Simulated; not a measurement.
# Sr2SeBr6, r2SCAN: a self-consistent calculation at fixed positions

Program: an electronic-structure code (development build), plane waves with its own PAW datasets. The cell is a known structure type with other elements put in, then strained and with its atoms displaced. It was generated, and needn't be a real material.

## Input

Lengths are in Å, energies in eV and positions fractional. Keys for the starting density, mixing and convergence are left out.

```yaml
crystal:
  lattice:
    - [-0.065831, 5.203347, 5.240619]
    - [5.233088, -0.071378, 5.246166]
    - [5.099202, 5.075008, 0.062508]
  atoms:
    - { symbol: Sr, position: [0.266637, 0.249167, 0.23333] }
    - { symbol: Sr, position: [0.779826, 0.720913, 0.752105] }
    - { symbol: Se, position: [0.000561, 0.014673, 0.013468] }
    - { symbol: Br, position: [0.753761, 0.246418, 0.238834] }
    - { symbol: Br, position: [0.238469, 0.759464, 0.205339] }
    - { symbol: Br, position: [0.270521, 0.750529, 0.742714] }
    - { symbol: Br, position: [0.743855, 0.255136, 0.772256] }
    - { symbol: Br, position: [0.238624, 0.242629, 0.750309] }
    - { symbol: Br, position: [0.754418, 0.751984, 0.255705] }
kpoints:
  mp_grid: { grid: [3, 3, 3], shift: [0.5, 0.0, 0.0] }
magnetization:
  spin_polarized: false
scf:
  occupations: { method: fermi_dirac }
  lower_state_search: "off"
hamiltonian:
  pseudopotentials: { kind: paw }
  xc: r2scan
basis:
  ecutwfc: 500
```

## Result

- Free energy: -29353.6934 eV per cell, -3261.5215 eV per atom (its zero depends on the PAW datasets)
- Energy extrapolated to zero smearing: -29353.6301 eV per cell
- Valence electrons: 78
- k-points at the start of the run: 14
- Spin: not polarised

Electrons near each atom are the smooth valence density's integral over a sphere (radii in Å: Sr 1.40, Se 1.40, Br 1.40). The spheres may overlap, only waves up to 11 Å⁻¹ are summed, and the values aren't ionic charges.

| Atom | Electrons |
|---|---|
| Sr 1 | 7.83 |
| Sr 2 | 7.83 |
| Se 3 | 15.32 |
| Br 4 | 6.18 |
| Br 5 | 6.22 |
| Br 6 | 6.10 |
| Br 7 | 6.13 |
| Br 8 | 6.16 |
| Br 9 | 6.11 |

Long-wave Fourier components of the smooth valence density, as its integral over the cell times exp(-iG·r), in electrons:

| h k l | d, Å | Re | Im |
|---|---|---|---|
| 0 1 0 | 6.079 | 13.3 | -1.39 |
| 1 0 0 | 6.071 | 14.9 | -0.03 |
| 1 1 1 | 5.968 | 18.1 | -2.13 |
| 0 0 1 | 5.873 | 17.2 | -0.88 |
| 1 1 0 | 5.212 | 10.3 | -1.56 |
| 0 1 1 | 5.196 | 10.0 | -4.88 |
| 1 0 1 | 5.172 | 10.9 | -1.18 |
| 1 -1 0 | 3.738 | 15.1 | -1.73 |
| 1 2 1 | 3.704 | 14.7 | -2.25 |
| 2 1 1 | 3.692 | 15.3 | -5.91 |
| 1 0 -1 | 3.655 | 14.9 | -0.53 |
| 0 1 -1 | 3.650 | 15.5 | 0.66 |
| 1 1 2 | 3.597 | 15.5 | -4.04 |
| 0 2 1 | 3.175 | 11.0 | -2.71 |

This state isn't known to be the ground state.
